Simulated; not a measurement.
# Pb2Ca5DyH4, PBE: a self-consistent calculation at fixed positions

Program: an electronic-structure code (development build), plane waves with its own PAW datasets. The cell is a crystal's, with a point defect. It was generated, and needn't be a real material.

## Input

Lengths are in Å, energies in eV and positions fractional. Keys for the starting density, mixing and convergence are left out.

```yaml
crystal:
  lattice:
    - [4.493196, 5.662505, -0.156491]
    - [4.623685, -5.764177, -0.1315]
    - [0.169343, 0.01145, -5.256115]
  atoms:
    - { symbol: Pb, position: [0.679475, 0.302203, 0.725872] }
    - { symbol: Pb, position: [0.320965, 0.693563, 0.263304] }
    - { symbol: Ca, position: [0.106877, 0.884097, 0.749371] }
    - { symbol: Ca, position: [0.893931, 0.102409, 0.235465] }
    - { symbol: Ca, position: [0.579515, 0.812112, 0.753208] }
    - { symbol: Ca, position: [0.403576, 0.183948, 0.2504] }
    - { symbol: Dy, position: [0.821001, 0.599333, 0.242005] }
    - { symbol: Ca, position: [0.179942, 0.420124, 0.742712] }
    - { symbol: H, position: [0.160204, 0.162251, 0.000708] }
    - { symbol: H, position: [0.853313, 0.85258, 0.481386] }
    - { symbol: H, position: [0.858812, 0.861895, 0.010755] }
    - { symbol: H, position: [0.145061, 0.147426, 0.514511] }
kpoints:
  mp_grid: { grid: [3, 3, 4], shift: [0.5, 0.5, 0.5] }
magnetization:
  spin_polarized: false
scf:
  occupations: { method: fermi_dirac }
  lower_state_search: "off"
hamiltonian:
  pseudopotentials: { kind: paw }
  xc: pbe
basis:
  ecutwfc: 420
```

## Result

- Free energy: -43569.1314 eV per cell, -3630.7609 eV per atom (its zero depends on the PAW datasets)
- Energy extrapolated to zero smearing: -43568.7037 eV per cell
- Valence electrons: 102
- k-points at the start of the run: 18
- Spin: not polarised

Electrons near each atom are the smooth valence density's integral over a sphere (radii in Å: Pb 1.40, Ca 1.40, Dy 1.40, H 0.66). The spheres may overlap, only waves up to 11 Å⁻¹ are summed, and the values aren't ionic charges.

| Atom | Electrons |
|---|---|
| Pb 1 | 12.12 |
| Pb 2 | 12.15 |
| Ca 3 | 8.46 |
| Ca 4 | 8.48 |
| Ca 5 | 8.41 |
| Ca 6 | 8.43 |
| Dy 7 | 17.85 |
| Ca 8 | 8.41 |
| H 9 | 0.68 |
| H 10 | 0.68 |
| H 11 | 0.69 |
| H 12 | 0.67 |

Long-wave Fourier components of the smooth valence density, as its integral over the cell times exp(-iG·r), in electrons:

| h k l | d, Å | Re | Im |
|---|---|---|---|
| 0 1 0 | 7.199 | -8.00 | 6.80 |
| 1 0 0 | 7.041 | 1.99 | 7.51 |
| 1 -1 0 | 5.712 | -3.19 | -8.54 |
| 0 0 1 | 5.248 | -1.34 | -8.99 |
| 1 1 0 | 4.551 | 2.79 | -3.16 |
| 0 1 1 | 4.339 | 10.6 | 6.92 |
| 1 0 1 | 4.318 | 5.23 | -3.23 |
| 0 1 -1 | 4.149 | -8.39 | -4.99 |
| 1 0 -1 | 4.105 | -2.28 | 4.75 |
| 1 -1 1 | 3.875 | -6.21 | -3.38 |
| 1 -1 -1 | 3.854 | 9.92 | 3.73 |
| 0 2 0 | 3.599 | -13.3 | -8.39 |
| 1 1 1 | 3.552 | -7.02 | 7.04 |
| 1 -2 0 | 3.542 | 11.1 | 4.95 |

This state isn't known to be the ground state.
